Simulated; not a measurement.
# SrFeO3, PBE0: a self-consistent calculation at fixed positions

Program: an electronic-structure code (development build), plane waves with its own PAW datasets. The cell is a known structure type with other elements put in, at an estimated volume. It was generated, and needn't be a real material.

## Input

Lengths are in Å, energies in eV and positions fractional. Keys for the starting density, mixing and convergence are left out.

```yaml
crystal:
  lattice:
    - [3.89973586, 0.0, 0.0]
    - [0.0, 3.89973586, 0.0]
    - [0.0, 0.0, 3.9174811]
  atoms:
    - { symbol: Sr, position: [0.0, 0.0, 0.0] }
    - { symbol: Fe, position: [0.5, 0.5, 0.482], spin: 4.0 }
    - { symbol: O, position: [0.5, 0.5, 0.016] }
    - { symbol: O, position: [0.5, 0.0, 0.515] }
    - { symbol: O, position: [0.0, 0.5, 0.515] }
kpoints:
  mp_grid: { grid: [5, 5, 5], shift: [0, 0, 0] }
magnetization:
  spin_polarized: true
scf:
  occupations: { method: cold, width: 0.0324 }
hamiltonian:
  pseudopotentials: { kind: paw }
  xc: pbe0
basis:
  ecutwfc: 420
```

## Result

- Free energy: -9730.1369 eV per cell, -1946.0274 eV per atom (its zero depends on the PAW datasets)
- Energy extrapolated to zero smearing: -9730.1369 eV per cell
- Valence electrons: 44
- k-points at the start of the run: 18
- Spin: collinear
- Total spin moment of the cell: about 4.0 μB

Electrons near each atom are the smooth valence density's integral over a sphere (radii in Å: Sr 1.40, Fe 1.40, O 0.95). The spheres may overlap, only waves up to 11 Å⁻¹ are summed, and the values aren't ionic charges. The spin moments are the program's own, from other spheres that don't overlap.

| Atom | Electrons | Spin moment, μB |
|---|---|---|
| Sr 1 | 8.02 | 0.00 |
| Fe 2 | 16.30 | 3.45 |
| O 3 | 5.70 | 0.07 |
| O 4 | 5.69 | 0.04 |
| O 5 | 5.69 | 0.04 |

Long-wave Fourier components of the smooth valence density, as its integral over the cell times exp(-iG·r), in electrons:

| h k l | d, Å | Re | Im |
|---|---|---|---|
| 0 0 1 | 3.917 | -11.5 | -0.98 |
| 0 1 0 | 3.900 | -11.6 | 0.00 |
| 1 0 0 | 3.900 | -11.6 | 0.00 |
| 0 1 1 | 2.764 | 10.4 | 1.65 |
| 0 1 -1 | 2.764 | 10.4 | -1.65 |
| 1 0 1 | 2.764 | 10.4 | 1.65 |
| 1 0 -1 | 2.764 | 10.4 | -1.65 |
| 1 1 0 | 2.757 | 10.4 | 0.00 |
| 1 -1 0 | 2.757 | 10.4 | 0.00 |
| 1 1 1 | 2.255 | 4.40 | -2.08 |
| 1 1 -1 | 2.255 | 4.40 | 2.08 |
| 1 -1 1 | 2.255 | 4.40 | -2.08 |
| 1 -1 -1 | 2.255 | 4.40 | 2.08 |
| 0 0 2 | 1.959 | 18.7 | 0.13 |

This state isn't known to be the ground state. A hybrid can settle in a wrong state on a partly filled d or f shell, so these values are doubtful.
